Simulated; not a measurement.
# Br2F6Rb2Lu2, a composed functional: a self-consistent calculation at fixed positions

Program: an electronic-structure code (development build), plane waves with its own PAW datasets. The cell is a known structure type with other elements put in, at an estimated volume. It was generated, and needn't be a real material.

## Input

Lengths are in Å, energies in eV and positions fractional. Keys for the starting density, mixing and convergence are left out.

```yaml
crystal:
  lattice:
    - [7.712016, 0.0, 0.0]
    - [-1.050862, 4.31735, 0.0]
    - [-3.037046, -2.407877, 8.008209]
  atoms:
    - { symbol: Br, position: [0.7687, 0.4343, 0.0704] }
    - { symbol: Br, position: [0.2313, 0.5657, 0.9296] }
    - { symbol: F, position: [0.435, 0.403, 0.32] }
    - { symbol: F, position: [0.565, 0.597, 0.68] }
    - { symbol: Rb, position: [0.6864, 0.0097, 0.3447] }
    - { symbol: Rb, position: [0.3136, 0.9903, 0.6553] }
    - { symbol: Lu, position: [0.1626, 0.3091, 0.2099] }
    - { symbol: Lu, position: [0.8374, 0.6909, 0.7901] }
    - { symbol: F, position: [0.125, 0.306, 0.415] }
    - { symbol: F, position: [0.875, 0.694, 0.585] }
    - { symbol: F, position: [0.236, 0.764, 0.301] }
    - { symbol: F, position: [0.764, 0.236, 0.699] }
kpoints:
  mp_grid: { grid: [3, 4, 3], shift: [0.0, 0.5, 0.5] }
magnetization:
  spin_polarized: false
scf:
  occupations: { method: cold, width: 0.0836 }
  lower_state_search: "off"
hamiltonian:
  pseudopotentials: { kind: paw }
  xc: { exchange: { pbe: 0.73, b88: 0.27 }, correlation: vwn5 }
basis:
  ecutwfc: 420
```

## Result

- Free energy: -46858.8849 eV per cell, -3904.9071 eV per atom (its zero depends on the PAW datasets)
- Energy extrapolated to zero smearing: -46858.8849 eV per cell
- Valence electrons: 124
- k-points at the start of the run: 18
- Spin: not polarised

Electrons near each atom are the smooth valence density's integral over a sphere (radii in Å: Br 1.40, F 0.96, Rb 1.40, Lu 1.40). The spheres may overlap, only waves up to 11 Å⁻¹ are summed, and the values aren't ionic charges.

| Atom | Electrons |
|---|---|
| Br 1 | 6.13 |
| Br 2 | 6.13 |
| F 3 | 6.80 |
| F 4 | 6.80 |
| Rb 5 | 7.46 |
| Rb 6 | 7.46 |
| Lu 7 | 23.63 |
| Lu 8 | 23.63 |
| F 9 | 6.77 |
| F 10 | 6.77 |
| F 11 | 6.80 |
| F 12 | 6.80 |

Long-wave Fourier components of the smooth valence density, as its integral over the cell times exp(-iG·r), in electrons:

| h k l | d, Å | Re | Im |
|---|---|---|---|
| 0 0 1 | 8.008 | -8.01 | 0.00 |
| 1 0 0 | 6.860 | 17.5 | 0.00 |
| 1 0 -1 | 6.713 | 50.4 | 0.00 |
| 1 0 1 | 4.407 | -35.9 | 0.00 |
| 1 0 -2 | 4.291 | -4.91 | 0.00 |
| 0 1 -1 | 4.200 | 28.9 | 0.00 |
| 1 -1 0 | 4.190 | 19.5 | 0.00 |
| 0 1 0 | 4.135 | -24.9 | 0.00 |
| 0 0 2 | 4.004 | -45.0 | 0.00 |
| 1 -1 1 | 3.785 | 34.9 | 0.00 |
| 2 0 -1 | 3.745 | 31.5 | 0.00 |
| 1 -1 -1 | 3.644 | -36.5 | 0.00 |
| 2 0 0 | 3.430 | -34.1 | 0.00 |
| 0 1 -2 | 3.408 | 17.5 | 0.00 |

This state isn't known to be the ground state.
